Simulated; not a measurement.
# Si4Re4La2, r2SCAN: a self-consistent calculation at fixed positions

Program: an electronic-structure code (development build), plane waves with its own PAW datasets. The cell is a slab in vacuum. It was generated, and needn't be a real material.

## Input

Lengths are in Å, energies in eV and positions fractional. Keys for the starting density, mixing and convergence are left out.

```yaml
crystal:
  lattice:
    - [4.270166, 0.0, 0.0]
    - [2.243341, 10.938459, 0.0]
    - [0.0, 0.0, 20.4238147]
  atoms:
    - { symbol: Si, position: [0.356597, 0.299889, 0.45925657] }
    - { symbol: Si, position: [0.64797, 0.722804, 0.41618082] }
    - { symbol: Re, position: [0.689474, 0.628499, 0.52483818] }
    - { symbol: Re, position: [0.26437, 0.4774, 0.5276154] }
    - { symbol: Re, position: [0.228085, 0.580586, 0.42507562] }
    - { symbol: Re, position: [0.759283, 0.438521, 0.43402126] }
    - { symbol: La, position: [0.878745, 0.242553, 0.55984421] }
    - { symbol: La, position: [0.063829, 0.867319, 0.50072685] }
    - { symbol: Si, position: [0.439229, 0.106171, 0.47871789] }
    - { symbol: Si, position: [0.474114, 0.014681, 0.58381918] }
kpoints:
  mp_grid: { grid: [4, 2, 1], shift: [0.5, 0.5, 0.0] }
magnetization:
  spin_polarized: false
scf:
  occupations: { method: fermi_dirac, width: 0.1213 }
  lower_state_search: "off"
hamiltonian:
  pseudopotentials: { kind: paw }
  xc: r2scan
efield:
  axis: 3
  dipole_correction: true
  amplitude: 0.163
basis:
  ecutwfc: 500
```

## Result

- Free energy: -58599.5385 eV per cell, -5859.9538 eV per atom (its zero depends on the PAW datasets)
- Energy extrapolated to zero smearing: -58599.2942 eV per cell
- Valence electrons: 98
- k-points at the start of the run: 4
- Spin: not polarised

Electrons near each atom are the smooth valence density's integral over a sphere (radii in Å: Si 1.40, Re 1.40, La 1.40). The spheres may overlap, only waves up to 11 Å⁻¹ are summed, and the values aren't ionic charges.

| Atom | Electrons |
|---|---|
| Si 1 | 3.74 |
| Si 2 | 3.31 |
| Re 3 | 13.49 |
| Re 4 | 13.77 |
| Re 5 | 13.74 |
| Re 6 | 13.58 |
| La 7 | 8.20 |
| La 8 | 8.12 |
| Si 9 | 3.46 |
| Si 10 | 3.09 |

Long-wave Fourier components of the smooth valence density, as its integral over the cell times exp(-iG·r), in electrons:

| h k l | d, Å | Re | Im |
|---|---|---|---|
| 0 0 1 | 20.424 | -90.9 | -5.44 |
| 0 1 0 | 10.938 | -37.6 | 4.85 |
| 0 0 2 | 10.212 | 72.0 | 8.69 |
| 0 1 1 | 9.643 | 38.9 | 4.38 |
| 0 1 -1 | 9.643 | 31.0 | -13.9 |
| 0 1 2 | 7.465 | -33.7 | -10.3 |
| 0 1 -2 | 7.465 | -21.3 | 19.5 |
| 0 0 3 | 6.808 | -47.3 | -8.44 |
| 0 1 3 | 5.780 | 23.2 | 10.7 |
| 0 1 -3 | 5.780 | 11.3 | -20.0 |
| 0 2 0 | 5.469 | 16.9 | -6.46 |
| 0 2 1 | 5.283 | -15.5 | 1.64 |
| 0 2 -1 | 5.283 | -15.8 | 9.65 |
| 0 0 4 | 5.106 | 23.5 | 4.67 |

This state isn't known to be the ground state.
